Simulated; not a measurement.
# Ir5B4La2, PBE: a self-consistent calculation at fixed positions

Program: an electronic-structure code (development build), plane waves with its own PAW datasets. The cell is a known structure type with other elements put in, then strained and with its atoms displaced. It was generated, and needn't be a real material.

## Input

Lengths are in Å, energies in eV and positions fractional. Keys for the starting density, mixing and convergence are left out.

```yaml
crystal:
  lattice:
    - [-5.489268, -0.038135, -0.027202]
    - [2.772462, 0.028919, 5.671583]
    - [2.779054, 5.023581, 0.022293]
  atoms:
    - { symbol: Ir, position: [0.525065, 0.993495, 0.00678] }
    - { symbol: B, position: [0.512653, 0.244965, 0.688144] }
    - { symbol: B, position: [0.770281, 0.262657, 0.274815] }
    - { symbol: B, position: [0.488983, 0.718114, 0.315262] }
    - { symbol: B, position: [0.236954, 0.711866, 0.664402] }
    - { symbol: Ir, position: [0.253987, 0.477499, 0.491835] }
    - { symbol: Ir, position: [0.750329, 0.519156, 0.47144] }
    - { symbol: La, position: [0.132272, 0.280813, 0.945262] }
    - { symbol: La, position: [0.881072, 0.69936, 0.038572] }
    - { symbol: Ir, position: [0.030489, 0.027, 0.562021] }
    - { symbol: Ir, position: [0.542057, 0.014082, 0.563812] }
kpoints:
  mp_grid: { grid: [4, 3, 4], shift: [0.5, 0.0, 0.5] }
magnetization:
  spin_polarized: false
scf:
  occupations: { method: fermi_dirac }
  lower_state_search: "off"
hamiltonian:
  pseudopotentials: { kind: paw }
  xc: pbe
basis:
  ecutwfc: 420
```

## Result

- Free energy: -72804.2367 eV per cell, -6618.5670 eV per atom (its zero depends on the PAW datasets)
- Energy extrapolated to zero smearing: -72804.1674 eV per cell
- Valence electrons: 119
- k-points at the start of the run: 24
- Spin: not polarised

Electrons near each atom are the smooth valence density's integral over a sphere (radii in Å: Ir 1.40, B 1.15, La 1.40). The spheres may overlap, only waves up to 11 Å⁻¹ are summed, and the values aren't ionic charges.

| Atom | Electrons |
|---|---|
| Ir 1 | 16.38 |
| B 2 | 3.62 |
| B 3 | 3.10 |
| B 4 | 3.23 |
| B 5 | 3.22 |
| Ir 6 | 16.70 |
| Ir 7 | 16.46 |
| La 8 | 8.51 |
| La 9 | 8.39 |
| Ir 10 | 16.29 |
| Ir 11 | 16.58 |

Long-wave Fourier components of the smooth valence density, as its integral over the cell times exp(-iG·r), in electrons:

| h k l | d, Å | Re | Im |
|---|---|---|---|
| 0 1 0 | 5.658 | 9.27 | -3.81 |
| 0 0 1 | 5.004 | -28.3 | 7.40 |
| 1 -1 -1 | 4.467 | -7.04 | -1.01 |
| 1 0 -1 | 4.434 | -10.2 | 1.16 |
| 1 -1 0 | 4.418 | -6.29 | 4.25 |
| 1 0 0 | 4.396 | -7.35 | 2.61 |
| 0 1 1 | 3.755 | 15.8 | 14.6 |
| 0 1 -1 | 3.742 | 6.68 | -8.71 |
| 1 -2 -1 | 2.990 | -9.96 | 0.07 |
| 1 -2 0 | 2.972 | -19.2 | 5.35 |
| 1 1 -1 | 2.961 | -11.8 | 1.05 |
| 1 1 0 | 2.952 | -15.8 | 1.16 |
| 0 2 0 | 2.829 | 34.3 | -5.62 |
| 1 -1 -2 | 2.786 | -0.42 | -0.56 |

This state isn't known to be the ground state.
